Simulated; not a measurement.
# O3LaV, ωPBEh: a self-consistent calculation at fixed positions

Program: an electronic-structure code (development build), plane waves with its own PAW datasets. The cell matches entry 4124856 of the Crystallography Open Database, at 1.026 times its volume per atom.

## Input

Lengths are in Å, energies in eV and positions fractional. Keys for the starting density, mixing and convergence are left out.

```yaml
crystal:
  lattice:
    - [3.943434, 0.0, 0.0]
    - [0.0, 3.943434, 0.0]
    - [0.0, 0.0, 3.943434]
  atoms:
    - { symbol: O, position: [0.5, 0.5, 0.0], spin: 0.0 }
    - { symbol: O, position: [0.0, 0.5, 0.5], spin: 0.0 }
    - { symbol: O, position: [0.5, 0.0, 0.5], spin: 0.0 }
    - { symbol: La, position: [0.0, 0.0, 0.0], spin: 0.0 }
    - { symbol: V, position: [0.5, 0.5, 0.5], spin: 2.0 }
kpoints:
  mp_grid: { grid: [5, 5, 5], shift: [0, 0, 0] }
magnetization:
  spin_polarized: true
scf:
  occupations: { method: cold, width: 0.0716 }
hamiltonian:
  pseudopotentials: { kind: paw }
  xc: wpbeh
basis:
  ecutwfc: 420
```

## Result

- Free energy: -10872.4530 eV per cell, -2174.4906 eV per atom (its zero depends on the PAW datasets)
- Energy extrapolated to zero smearing: -10872.4530 eV per cell
- Valence electrons: 42
- k-points at the start of the run: 10
- Spin: collinear
- Total spin moment of the cell: about 2.0 μB

Electrons near each atom are the smooth valence density's integral over a sphere (radii in Å: O 0.95, La 1.40, V 1.40). The spheres may overlap, only waves up to 11 Å⁻¹ are summed, and the values aren't ionic charges. The spin moments are the program's own, from other spheres that don't overlap.

| Atom | Electrons | Spin moment, μB |
|---|---|---|
| O 1 | 5.77 | 0.02 |
| O 2 | 5.77 | 0.02 |
| O 3 | 5.77 | 0.02 |
| La 4 | 7.98 | 0.02 |
| V 5 | 13.14 | 1.48 |

Long-wave Fourier components of the smooth valence density, as the integral over the cell of the density times exp(-iG·r), in electrons:

| h k l | d, Å | Re | Im |
|---|---|---|---|
| 0 0 1 | 3.943 | -9.15 | 0.00 |
| 0 1 0 | 3.943 | -9.15 | 0.00 |
| 1 0 0 | 3.943 | -9.15 | 0.00 |
| 0 1 1 | 2.788 | 7.00 | 0.00 |
| 0 1 -1 | 2.788 | 6.90 | 0.00 |
| 1 0 1 | 2.788 | 6.90 | 0.00 |
| 1 0 -1 | 2.788 | 7.00 | 0.00 |
| 1 1 0 | 2.788 | 6.90 | 0.00 |
| 1 -1 0 | 2.788 | 7.00 | 0.00 |
| 1 1 1 | 2.277 | 6.42 | 0.00 |
| 1 1 -1 | 2.277 | 6.42 | 0.00 |
| 1 -1 1 | 2.277 | 6.42 | 0.00 |
| 1 -1 -1 | 2.277 | 6.33 | 0.00 |
| 0 0 2 | 1.972 | 15.9 | 0.00 |

This state isn't known to be the ground state. A hybrid can settle in a wrong state on a partly filled d or f shell, so these values are doubtful.
